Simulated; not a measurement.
# Ba2Ag2Tl2, r2SCAN: a self-consistent calculation at fixed positions

Program: an electronic-structure code (development build), plane waves with its own PAW datasets. The cell is a known structure type with other elements put in, then strained and with its atoms displaced. It was generated, and needn't be a real material.

## Input

Lengths are in Å, energies in eV and positions fractional. Keys for the starting density, mixing and convergence are left out.

```yaml
crystal:
  lattice:
    - [4.835995, -0.049662, 0.070486]
    - [-2.461006, 4.196816, -0.088913]
    - [0.130141, -0.114421, 9.180759]
  atoms:
    - { symbol: Ba, position: [0.921381, 0.961954, 0.979916] }
    - { symbol: Ba, position: [0.98566, 0.039703, 0.528536] }
    - { symbol: Ag, position: [0.349676, 0.602996, 0.257751] }
    - { symbol: Ag, position: [0.634253, 0.316959, 0.751656] }
    - { symbol: Tl, position: [0.321378, 0.66582, 0.76406] }
    - { symbol: Tl, position: [0.610465, 0.238065, 0.224664] }
kpoints:
  mp_grid: { grid: [4, 4, 2], shift: [0.5, 0.0, 0.5] }
magnetization:
  spin_polarized: false
scf:
  occupations: { method: fermi_dirac, width: 0.1159 }
  lower_state_search: "off"
hamiltonian:
  pseudopotentials: { kind: paw }
  xc: r2scan
basis:
  ecutwfc: 500
```

## Result

- Free energy: -50055.2036 eV per cell, -8342.5339 eV per atom (its zero depends on the PAW datasets)
- Energy extrapolated to zero smearing: -50055.0839 eV per cell
- Valence electrons: 84
- k-points at the start of the run: 16
- Spin: not polarised

Electrons near each atom are the smooth valence density's integral over a sphere (radii in Å: Ba 1.40, Ag 1.40, Tl 1.40). The spheres may overlap, only waves up to 11 Å⁻¹ are summed, and the values aren't ionic charges.

| Atom | Electrons |
|---|---|
| Ba 1 | 7.40 |
| Ba 2 | 7.36 |
| Ag 3 | 18.12 |
| Ag 4 | 18.18 |
| Tl 5 | 11.49 |
| Tl 6 | 11.40 |

Long-wave Fourier components of the smooth valence density, as its integral over the cell times exp(-iG·r), in electrons:

| h k l | d, Å | Re | Im |
|---|---|---|---|
| 0 0 1 | 9.176 | 2.38 | 2.79 |
| 0 0 2 | 4.588 | -39.1 | -0.07 |
| 1 -1 0 | 4.219 | -7.72 | 5.62 |
| 0 1 0 | 4.170 | -11.8 | -5.98 |
| 1 0 0 | 4.146 | -19.9 | -0.30 |
| 1 -1 1 | 3.889 | 13.1 | -4.80 |
| 0 1 -1 | 3.833 | -6.04 | -1.10 |
| 1 0 1 | 3.796 | -11.5 | 5.76 |
| 1 -1 -1 | 3.780 | -15.5 | 1.62 |
| 1 0 -1 | 3.762 | 8.37 | -0.31 |
| 0 1 1 | 3.761 | 6.62 | 3.12 |
| 1 -1 2 | 3.165 | 17.7 | 0.38 |
| 0 1 -2 | 3.125 | 29.9 | 7.04 |
| 1 0 2 | 3.095 | 33.9 | 4.48 |

This state isn't known to be the ground state.
